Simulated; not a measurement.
# F12Rb4Ca4, LDA: a self-consistent calculation at fixed positions

Program: an electronic-structure code (development build), plane waves with its own PAW datasets. The cell is strained, with displaced atoms. It was generated, and needn't be a real material.

## Input

Lengths are in Å, energies in eV and positions fractional. Keys for the starting density, mixing and convergence are left out.

```yaml
crystal:
  lattice:
    - [8.948799, 4.493815, -0.041496]
    - [0.042531, 8.902569, -0.051527]
    - [-0.007866, -0.025764, 4.447789]
  atoms:
    - { symbol: F, position: [0.998784, 0.251717, 0.497155] }
    - { symbol: F, position: [0.00233, 0.74773, 0.506514] }
    - { symbol: F, position: [0.49653, 0.000994, 0.491884] }
    - { symbol: F, position: [0.49569, 0.502613, 0.498275] }
    - { symbol: F, position: [0.252755, 0.372623, 0.500984] }
    - { symbol: F, position: [0.248237, 0.877759, 0.506512] }
    - { symbol: F, position: [0.752205, 0.123527, 0.50466] }
    - { symbol: F, position: [0.750822, 0.625428, 0.502082] }
    - { symbol: F, position: [0.248262, 0.122778, 0.995315] }
    - { symbol: F, position: [0.250421, 0.621397, 0.993247] }
    - { symbol: F, position: [0.74635, 0.377411, 0.002571] }
    - { symbol: F, position: [0.749342, 0.876326, 0.996348] }
    - { symbol: Rb, position: [0.998045, 0.997861, 0.002987] }
    - { symbol: Rb, position: [0.999549, 0.499721, 0.002322] }
    - { symbol: Rb, position: [0.497657, 0.251642, 0.994499] }
    - { symbol: Rb, position: [0.505025, 0.747297, 0.99193] }
    - { symbol: Ca, position: [0.249873, 0.125573, 0.50844] }
    - { symbol: Ca, position: [0.25279, 0.622714, 0.507217] }
    - { symbol: Ca, position: [0.746876, 0.381051, 0.502204] }
    - { symbol: Ca, position: [0.747685, 0.874334, 0.493393] }
kpoints:
  mp_grid: { grid: [2, 3, 4], shift: [0.0, 0.0, 0.5] }
magnetization:
  spin_polarized: false
scf:
  occupations: { method: cold, width: 0.0312 }
  lower_state_search: "off"
hamiltonian:
  pseudopotentials: { kind: paw }
  xc: lda
basis:
  ecutwfc: 420
```

## Result

- Free energy: -29334.8870 eV per cell, -1466.7444 eV per atom (its zero depends on the PAW datasets)
- Energy extrapolated to zero smearing: -29334.8870 eV per cell
- Valence electrons: 160
- k-points at the start of the run: 12
- Spin: not polarised

Electrons near each atom are the smooth valence density's integral over a sphere (radii in Å: F 0.96, Rb 1.40, Ca 1.40). The spheres may overlap, only waves up to 11 Å⁻¹ are summed, and the values aren't ionic charges.

| Atom | Electrons |
|---|---|
| F 1 | 6.68 |
| F 2 | 6.68 |
| F 3 | 6.69 |
| F 4 | 6.69 |
| F 5 | 6.69 |
| F 6 | 6.68 |
| F 7 | 6.68 |
| F 8 | 6.69 |
| F 9 | 6.69 |
| F 10 | 6.69 |
| F 11 | 6.69 |
| F 12 | 6.69 |
| Rb 13 | 7.43 |
| Rb 14 | 7.43 |
| Rb 15 | 7.43 |
| Rb 16 | 7.43 |
| Ca 17 | 8.76 |
| Ca 18 | 8.76 |
| Ca 19 | 8.72 |
| Ca 20 | 8.72 |

Long-wave Fourier components of the smooth valence density, as the integral over the cell of the density times exp(-iG·r), in electrons:

| h k l | d, Å | Re | Im |
|---|---|---|---|
| 1 0 0 | 8.927 | -0.47 | -0.17 |
| 1 1 0 | 7.997 | -0.33 | -0.06 |
| 0 1 0 | 7.936 | -0.59 | 0.19 |
| 2 1 0 | 4.970 | 0.52 | -0.11 |
| 1 -1 0 | 4.926 | 1.22 | -0.17 |
| 2 0 0 | 4.464 | -30.6 | 0.14 |
| 1 2 0 | 4.451 | -30.6 | -0.07 |
| 0 0 1 | 4.447 | -30.6 | 1.66 |
| 2 2 0 | 3.998 | -0.40 | 0.84 |
| 1 0 -1 | 3.986 | -1.14 | 0.66 |
| 1 0 1 | 3.975 | 1.44 | 0.41 |
| 0 2 0 | 3.968 | 1.47 | -0.26 |
| 1 1 -1 | 3.907 | 0.31 | -0.20 |
| 0 1 -1 | 3.894 | 0.50 | 0.14 |

This state isn't known to be the ground state.
